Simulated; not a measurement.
# Sc2Au2Si2, r2SCAN with spin-orbit coupling: a self-consistent calculation at fixed positions

Program: an electronic-structure code (development build), plane waves with its own PAW datasets. The cell is strained, with displaced atoms. It was generated, and needn't be a real material.

## Input

Lengths are in Å, energies in eV and positions fractional. Keys for the starting density, mixing and convergence are left out.

```yaml
crystal:
  lattice:
    - [4.316542, -0.026201, -0.052925]
    - [-2.180962, 3.752622, -0.019142]
    - [-0.085481, -0.085053, 6.806879]
  atoms:
    - { symbol: Sc, position: [0.011761, 0.014401, 0.500151] }
    - { symbol: Au, position: [0.680112, 0.324339, 0.214416] }
    - { symbol: Au, position: [0.660166, 0.343755, 0.774011] }
    - { symbol: Sc, position: [0.989654, 0.000228, 0.001202] }
    - { symbol: Si, position: [0.328063, 0.660371, 0.293446] }
    - { symbol: Si, position: [0.32985, 0.667036, 0.702874] }
kpoints:
  mp_grid: { grid: [5, 5, 3], shift: [0.0, 0.0, 0.5] }
magnetization:
  noncollinear: true
  spin_orbit: true
scf:
  occupations: { method: fermi_dirac, width: 0.0117 }
hamiltonian:
  pseudopotentials: { kind: paw_fr }
  xc: r2scan
basis:
  ecutwfc: 500
```

## Result

- Free energy: -31839.4951 eV per cell, -5306.5825 eV per atom (its zero depends on the PAW datasets)
- Energy extrapolated to zero smearing: -31839.4941 eV per cell
- Valence electrons: 68
- k-points at the start of the run: 38
- Spin: spinor wavefunctions, with every site's spin moment under 0.01 μB

Electrons near each atom are the smooth valence density's integral over a sphere (radii in Å: Sc 1.40, Au 1.40, Si 1.40). The spheres may overlap, only waves up to 11 Å⁻¹ are summed, and the values aren't ionic charges.

| Atom | Electrons |
|---|---|
| Sc 1 | 9.51 |
| Au 2 | 18.09 |
| Au 3 | 18.09 |
| Sc 4 | 9.44 |
| Si 5 | 3.45 |
| Si 6 | 3.46 |

Long-wave Fourier components of the smooth valence density, as the integral over the cell of the density times exp(-iG·r), in electrons:

| h k l | d, Å | Re | Im |
|---|---|---|---|
| 0 0 1 | 6.804 | 4.61 | 0.15 |
| 1 -1 0 | 3.758 | -1.12 | -19.9 |
| 0 1 0 | 3.738 | -0.94 | -21.5 |
| 1 0 0 | 3.717 | -0.15 | 21.0 |
| 0 0 2 | 3.402 | -12.6 | -1.94 |
| 0 1 -1 | 3.311 | -1.25 | -2.78 |
| 1 0 -1 | 3.310 | -2.45 | 7.34 |
| 1 -1 -1 | 3.303 | -3.92 | -6.80 |
| 1 -1 1 | 3.277 | -0.36 | -1.82 |
| 0 1 1 | 3.243 | -2.51 | -5.47 |
| 1 0 1 | 3.216 | -1.23 | 4.19 |
| 1 0 -2 | 2.553 | 18.7 | -15.4 |
| 0 1 -2 | 2.548 | 21.8 | 14.3 |
| 1 -1 -2 | 2.534 | 21.0 | 13.8 |

This state isn't known to be the ground state.
